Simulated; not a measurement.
# Bi4Pt6S4, RPBE: a self-consistent calculation at fixed positions

Program: an electronic-structure code (development build), plane waves with its own PAW datasets. The cell is a known structure type with other elements put in, at an estimated volume, with no exact symmetry. It was generated, and needn't be a real material.

## Input

Lengths are in Å, energies in eV and positions fractional. Keys for the starting density, mixing and convergence are left out.

```yaml
crystal:
  lattice:
    - [-4.19860727, 4.23606983, 4.26425734]
    - [4.22967342, -4.23227124, 4.2915259]
    - [4.2338092, 4.26747417, -4.26045976]
  atoms:
    - { symbol: Bi, position: [0.50808, 0.020652, 0.512798] }
    - { symbol: Bi, position: [0.975126, 0.969915, 0.004085] }
    - { symbol: Bi, position: [0.000545, 0.492326, 0.495181] }
    - { symbol: Bi, position: [0.495831, 0.510288, 0.004024] }
    - { symbol: Pt, position: [0.254722, 0.548741, 0.342279] }
    - { symbol: Pt, position: [0.735474, 0.933073, 0.23744] }
    - { symbol: Pt, position: [0.296819, 0.2316, 0.499302] }
    - { symbol: Pt, position: [0.20386, 0.747418, 0.973859] }
    - { symbol: Pt, position: [0.534911, 0.275452, 0.243211] }
    - { symbol: Pt, position: [0.978663, 0.224039, 0.791703] }
    - { symbol: S, position: [0.948024, 0.475564, 0.948197] }
    - { symbol: S, position: [0.999843, 0.989657, 0.544761] }
    - { symbol: S, position: [0.527021, 0.541418, 0.55531] }
    - { symbol: S, position: [0.468006, 0.991452, 0.914238] }
kpoints:
  mp_grid: { grid: [3, 3, 3], shift: [0.0, 0.5, 0.0] }
magnetization:
  spin_polarized: false
scf:
  occupations: { method: fermi_dirac, width: 0.0133 }
  lower_state_search: "off"
hamiltonian:
  pseudopotentials: { kind: paw }
  xc: rpbe
basis:
  ecutwfc: 420
```

## Result

- Free energy: -128491.1106 eV per cell, -9177.9365 eV per atom (its zero depends on the PAW datasets)
- Energy extrapolated to zero smearing: -128491.1096 eV per cell
- Valence electrons: 192
- k-points at the start of the run: 14
- Spin: not polarised

Electrons near each atom are the smooth valence density's integral over a sphere (radii in Å: Bi 1.40, Pt 1.40, S 1.32). The spheres may overlap, only waves up to 11 Å⁻¹ are summed, and the values aren't ionic charges.

| Atom | Electrons |
|---|---|
| Bi 1 | 12.83 |
| Bi 2 | 12.76 |
| Bi 3 | 12.84 |
| Bi 4 | 12.78 |
| Pt 5 | 17.24 |
| Pt 6 | 17.09 |
| Pt 7 | 17.25 |
| Pt 8 | 17.19 |
| Pt 9 | 16.97 |
| Pt 10 | 17.72 |
| S 11 | 6.24 |
| S 12 | 5.75 |
| S 13 | 5.86 |
| S 14 | 5.32 |

Long-wave Fourier components of the smooth valence density, as its integral over the cell times exp(-iG·r), in electrons:

| h k l | d, Å | Re | Im |
|---|---|---|---|
| 0 1 0 | 6.039 | 0.93 | -17.7 |
| 1 0 0 | 6.034 | -1.97 | -21.0 |
| 0 1 -1 | 6.029 | 0.14 | 22.4 |
| 0 0 1 | 6.024 | -3.24 | -19.8 |
| 1 0 -1 | 5.995 | 6.41 | -18.7 |
| 1 -1 0 | 5.974 | -0.36 | 18.3 |
| 1 1 -1 | 4.278 | 2.90 | -9.14 |
| 1 -1 1 | 4.252 | 2.21 | -6.00 |
| 1 -1 -1 | 4.231 | 5.89 | 2.45 |
| 1 1 0 | 3.497 | 5.62 | 28.4 |
| 1 0 1 | 3.487 | 14.5 | 33.0 |
| 0 2 -1 | 3.486 | -20.1 | 25.7 |
| 0 1 1 | 3.483 | 11.2 | 25.4 |
| 1 1 -2 | 3.478 | -1.38 | -10.8 |

This state isn't known to be the ground state.
